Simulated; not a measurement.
# La3B, a composed functional: a self-consistent calculation at fixed positions

Program: an electronic-structure code (development build), plane waves with its own PAW datasets. The cell is a known structure type with other elements put in, at an estimated volume. It was generated, and needn't be a real material.

## Input

Lengths are in Å, energies in eV and positions fractional. Keys for the starting density, mixing and convergence are left out.

```yaml
crystal:
  lattice:
    - [5.290177, 0.0, 0.0]
    - [0.0, 5.290177, 0.0]
    - [0.0, 0.0, 5.290177]
  atoms:
    - { symbol: La, position: [0.0, 0.5, 0.5] }
    - { symbol: La, position: [0.5, 0.0, 0.5] }
    - { symbol: La, position: [0.5, 0.5, 0.0] }
    - { symbol: B, position: [0.0, 0.0, 0.0] }
kpoints:
  mp_grid: { grid: [2, 2, 2], shift: [0, 0, 0] }
magnetization:
  spin_polarized: false
scf:
  occupations: { method: fermi_dirac, width: 0.0806 }
hamiltonian:
  pseudopotentials: { kind: paw }
  xc:
    exchange: pbe
    correlation: pbe
    exx: { coeff: 0.453, omega: 0.261 }
basis:
  ecutwfc: 420
```

## Result

The hybrid ran on the mesh above. Its free energy and density were then corrected to a 4×4×4 mesh, by adding the change that a PBE run showed between the two meshes.

- Free energy: -18927.1353 eV per cell, -4731.7838 eV per atom (its zero depends on the PAW datasets)
- Valence electrons: 36
- k-points at the start of the run: 4
- Spin: not polarised

Electrons near each atom are the smooth valence density's integral over a sphere (radii in Å: La 1.40, B 1.15). The spheres may overlap, only waves up to 11 Å⁻¹ are summed, and the values aren't ionic charges.

| Atom | Electrons |
|---|---|
| La 1 | 8.10 |
| La 2 | 8.10 |
| La 3 | 8.10 |
| B 4 | 1.94 |

Long-wave Fourier components of the smooth valence density, as its integral over the cell times exp(-iG·r), in electrons:

| h k l | d, Å | Re | Im |
|---|---|---|---|
| 0 0 1 | 5.290 | -5.16 | 0.00 |
| 0 1 0 | 5.290 | -5.16 | 0.00 |
| 1 0 0 | 5.290 | -5.16 | 0.00 |
| 0 1 1 | 3.741 | -3.42 | 0.00 |
| 0 1 -1 | 3.741 | -3.42 | 0.00 |
| 1 0 1 | 3.741 | -3.42 | 0.00 |
| 1 0 -1 | 3.741 | -3.42 | 0.00 |
| 1 1 0 | 3.741 | -3.42 | 0.00 |
| 1 -1 0 | 3.741 | -3.42 | 0.00 |
| 1 1 1 | 3.054 | 13.2 | 0.00 |
| 1 1 -1 | 3.054 | 13.2 | 0.00 |
| 1 -1 1 | 3.054 | 13.2 | 0.00 |
| 1 -1 -1 | 3.054 | 13.2 | 0.00 |
| 0 0 2 | 2.645 | 10.1 | 0.00 |

This state isn't known to be the ground state.
